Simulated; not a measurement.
# Sr2Be4, a composed functional: a self-consistent calculation at fixed positions

Program: an electronic-structure code (development build), plane waves with its own PAW datasets. The cell is a known structure type with other elements put in, then strained and with its atoms displaced. It was generated, and needn't be a real material.

## Input

Lengths are in Å, energies in eV and positions fractional. Keys for the starting density, mixing and convergence are left out.

```yaml
crystal:
  lattice:
    - [-2.173093, 3.357702, 3.626526]
    - [4.320726, 0.016328, -0.030673]
    - [2.199005, 3.315278, -3.570853]
  atoms:
    - { symbol: Sr, position: [0.309139, 0.018134, 0.23179] }
    - { symbol: Sr, position: [0.735588, 0.964376, 0.774146] }
    - { symbol: Be, position: [0.832966, 0.318963, 0.214782] }
    - { symbol: Be, position: [0.254606, 0.27496, 0.613437] }
    - { symbol: Be, position: [0.091893, 0.664281, 0.760789] }
    - { symbol: Be, position: [0.690134, 0.667063, 0.410102] }
kpoints:
  mp_grid: { grid: [2, 3, 2], shift: [0, 0, 0] }
magnetization:
  spin_polarized: false
scf:
  occupations: { method: methfessel_paxton, width: 0.0748 }
hamiltonian:
  pseudopotentials: { kind: paw }
  xc: { preset: r2scan0, exx: 0.19 }
basis:
  ecutwfc: 500
```

## Result

The hybrid ran on the mesh above. Its free energy and density were then corrected to a 4×5×4 mesh, by adding the change that an r2SCAN run showed between the two meshes.

- Free energy: -7478.5043 eV per cell, -1246.4174 eV per atom (its zero depends on the PAW datasets)
- Valence electrons: 28
- k-points at the start of the run: 8
- Spin: not polarised

Electrons near each atom are the smooth valence density's integral over a sphere (radii in Å: Sr 1.40, Be 1.31). The spheres may overlap, only waves up to 11 Å⁻¹ are summed, and the values aren't ionic charges.

| Atom | Electrons |
|---|---|
| Sr 1 | 8.23 |
| Sr 2 | 8.27 |
| Be 3 | 1.70 |
| Be 4 | 1.74 |
| Be 5 | 1.73 |
| Be 6 | 1.76 |

Long-wave Fourier components of the smooth valence density, as its integral over the cell times exp(-iG·r), in electrons:

| h k l | d, Å | Re | Im |
|---|---|---|---|
| 1 0 0 | 4.924 | -1.99 | 0.82 |
| 0 0 1 | 4.843 | 0.10 | 0.19 |
| 1 -1 -1 | 3.724 | 9.12 | -2.17 |
| 0 1 0 | 3.676 | 9.89 | 0.49 |
| 0 1 1 | 3.639 | -0.58 | -0.07 |
| 1 -1 0 | 3.614 | -0.64 | -0.20 |
| 1 0 -1 | 3.583 | 8.60 | -1.68 |
| 1 0 1 | 3.336 | -7.89 | 2.18 |
| 2 -1 -1 | 2.571 | -3.00 | 0.96 |
| 1 -1 -2 | 2.557 | 2.95 | -0.31 |
| 1 1 0 | 2.549 | -3.08 | 0.12 |
| 0 1 -1 | 2.518 | 2.42 | 0.10 |
| 1 1 1 | 2.490 | -7.13 | 0.56 |
| 2 -1 0 | 2.487 | -6.98 | 1.95 |

This state isn't known to be the ground state.
